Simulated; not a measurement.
# Fe4Be8, PBE: a self-consistent calculation at fixed positions

Program: an electronic-structure code (development build), plane waves with its own PAW datasets. The cell is a crystal's, with a point defect. It was generated, and needn't be a real material.

## Input

Lengths are in Å, energies in eV and positions fractional. Keys for the starting density, mixing and convergence are left out.

```yaml
crystal:
  lattice:
    - [4.251872, -0.01184, 0.020183]
    - [-2.13619, 3.746241, -0.037216]
    - [0.032839, -0.050959, 6.926893]
  atoms:
    - { symbol: Fe, position: [0.87283, 0.639127, 0.26226] }
    - { symbol: Be, position: [0.192362, 0.878157, 0.750444] }
    - { symbol: Be, position: [0.417636, 0.188493, 0.254834] }
    - { symbol: Be, position: [0.235974, 0.391652, 0.734235] }
    - { symbol: Be, position: [0.829078, 0.134673, 0.24046] }
    - { symbol: Be, position: [0.5979, 0.787587, 0.736006] }
    - { symbol: Be, position: [0.973141, 0.054869, 0.988386] }
    - { symbol: Be, position: [0.015511, 0.061345, 0.520337] }
    - { symbol: Fe, position: [0.331843, 0.695193, 0.079821] }
    - { symbol: Fe, position: [0.671547, 0.325861, 0.572896] }
    - { symbol: Fe, position: [0.293447, 0.629324, 0.457084] }
    - { symbol: Be, position: [0.656287, 0.37511, 0.926677] }
kpoints:
  mp_grid: { grid: [5, 5, 3], shift: [0.0, 0.0, 0.5] }
magnetization:
  spin_polarized: false
scf:
  occupations: { method: fermi_dirac }
  lower_state_search: "off"
hamiltonian:
  pseudopotentials: { kind: paw }
  xc: pbe
basis:
  ecutwfc: 420
```

## Result

- Free energy: -18662.2414 eV per cell, -1555.1868 eV per atom (its zero depends on the PAW datasets)
- Energy extrapolated to zero smearing: -18662.0666 eV per cell
- Valence electrons: 80
- k-points at the start of the run: 38
- Spin: not polarised

Electrons near each atom are the smooth valence density's integral over a sphere (radii in Å: Fe 1.40, Be 1.31). The spheres may overlap, only waves up to 11 Å⁻¹ are summed, and the values aren't ionic charges.

| Atom | Electrons |
|---|---|
| Fe 1 | 16.45 |
| Be 2 | 2.42 |
| Be 3 | 2.69 |
| Be 4 | 2.85 |
| Be 5 | 2.70 |
| Be 6 | 2.66 |
| Be 7 | 2.16 |
| Be 8 | 2.53 |
| Fe 9 | 15.94 |
| Fe 10 | 16.04 |
| Fe 11 | 16.16 |
| Be 12 | 1.89 |

Long-wave Fourier components of the smooth valence density, as its integral over the cell times exp(-iG·r), in electrons:

| h k l | d, Å | Re | Im |
|---|---|---|---|
| 0 0 1 | 6.926 | -14.7 | -16.8 |
| 0 1 0 | 3.740 | -24.9 | 17.8 |
| 1 -1 0 | 3.705 | -18.9 | -1.95 |
| 1 0 0 | 3.688 | -6.29 | -3.13 |
| 0 0 2 | 3.463 | 10.3 | -11.9 |
| 0 1 -1 | 3.311 | -10.3 | 1.39 |
| 1 -1 1 | 3.288 | 3.85 | 9.23 |
| 0 1 1 | 3.271 | 29.4 | 18.6 |
| 1 0 1 | 3.256 | -0.90 | -14.5 |
| 1 0 -1 | 3.254 | 5.06 | -0.08 |
| 1 -1 -1 | 3.246 | 5.65 | 5.40 |
| 0 1 -2 | 2.560 | -0.23 | -3.71 |
| 1 -1 2 | 2.550 | -14.8 | 24.1 |
| 1 0 2 | 2.526 | -10.8 | -6.89 |

This state isn't known to be the ground state.
